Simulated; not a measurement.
# Ti3Al6, a composed functional: a self-consistent calculation at fixed positions

Program: an electronic-structure code (development build), plane waves with its own PAW datasets. The cell is a known structure type with other elements put in, at an estimated volume. It was generated, and needn't be a real material.

## Input

Lengths are in Å, energies in eV and positions fractional. Keys for the starting density, mixing and convergence are left out.

```yaml
crystal:
  lattice:
    - [4.713062, 0.0, 0.0]
    - [-2.356531, 4.081636, 0.0]
    - [0.0, 0.0, 6.565112]
  atoms:
    - { symbol: Ti, position: [0.5, 0.5, 0.1667] }
    - { symbol: Ti, position: [0.0, 0.5, 0.83337] }
    - { symbol: Ti, position: [0.5, 0.0, 0.50003] }
    - { symbol: Al, position: [0.8382, 0.1618, 0.1667] }
    - { symbol: Al, position: [0.6764, 0.8382, 0.83337] }
    - { symbol: Al, position: [0.8382, 0.6764, 0.50003] }
    - { symbol: Al, position: [0.1618, 0.8382, 0.1667] }
    - { symbol: Al, position: [0.3236, 0.1618, 0.83337] }
    - { symbol: Al, position: [0.1618, 0.3236, 0.50003] }
kpoints:
  mp_grid: { grid: [5, 5, 3], shift: [0.0, 0.0, 0.0] }
magnetization:
  spin_polarized: false
scf:
  occupations: { method: fermi_dirac }
  lower_state_search: "off"
hamiltonian:
  pseudopotentials: { kind: paw }
  xc:
    exchange: { pbe: { weight: 1.0, kappa: 0.662, mu: 0.167 } }
    correlation: pbe
basis:
  ecutwfc: 420
```

## Result

- Free energy: -10621.1964 eV per cell, -1180.1329 eV per atom (its zero depends on the PAW datasets)
- Energy extrapolated to zero smearing: -10620.9875 eV per cell
- Valence electrons: 54
- k-points at the start of the run: 10
- Spin: not polarised

Electrons near each atom are the smooth valence density's integral over a sphere (radii in Å: Ti 1.40, Al 1.40). The spheres may overlap, only waves up to 11 Å⁻¹ are summed, and the values aren't ionic charges.

| Atom | Electrons |
|---|---|
| Ti 1 | 11.25 |
| Ti 2 | 11.25 |
| Ti 3 | 11.25 |
| Al 4 | 2.56 |
| Al 5 | 2.56 |
| Al 6 | 2.56 |
| Al 7 | 2.56 |
| Al 8 | 2.56 |
| Al 9 | 2.56 |

Long-wave Fourier components of the smooth valence density, as its integral over the cell times exp(-iG·r), in electrons:

| h k l | d, Å | Re | Im |
|---|---|---|---|
| 0 1 0 | 4.082 | -7.49 | 0.00 |
| 1 0 0 | 4.082 | -7.49 | 0.00 |
| 1 -1 0 | 4.082 | -7.49 | 0.00 |
| 0 1 1 | 3.466 | -14.6 | 0.00 |
| 0 1 -1 | 3.466 | -14.6 | 0.00 |
| 1 0 1 | 3.466 | 7.32 | 12.7 |
| 1 0 -1 | 3.466 | 7.32 | -12.7 |
| 1 -1 1 | 3.466 | 7.31 | -12.7 |
| 1 -1 -1 | 3.466 | 7.31 | 12.7 |
| 0 1 2 | 2.558 | 12.2 | -0.01 |
| 0 1 -2 | 2.558 | 12.2 | 0.01 |
| 1 0 2 | 2.558 | -6.09 | 10.6 |
| 1 0 -2 | 2.558 | -6.09 | -10.6 |
| 1 -1 2 | 2.558 | -6.10 | -10.6 |

This state isn't known to be the ground state.
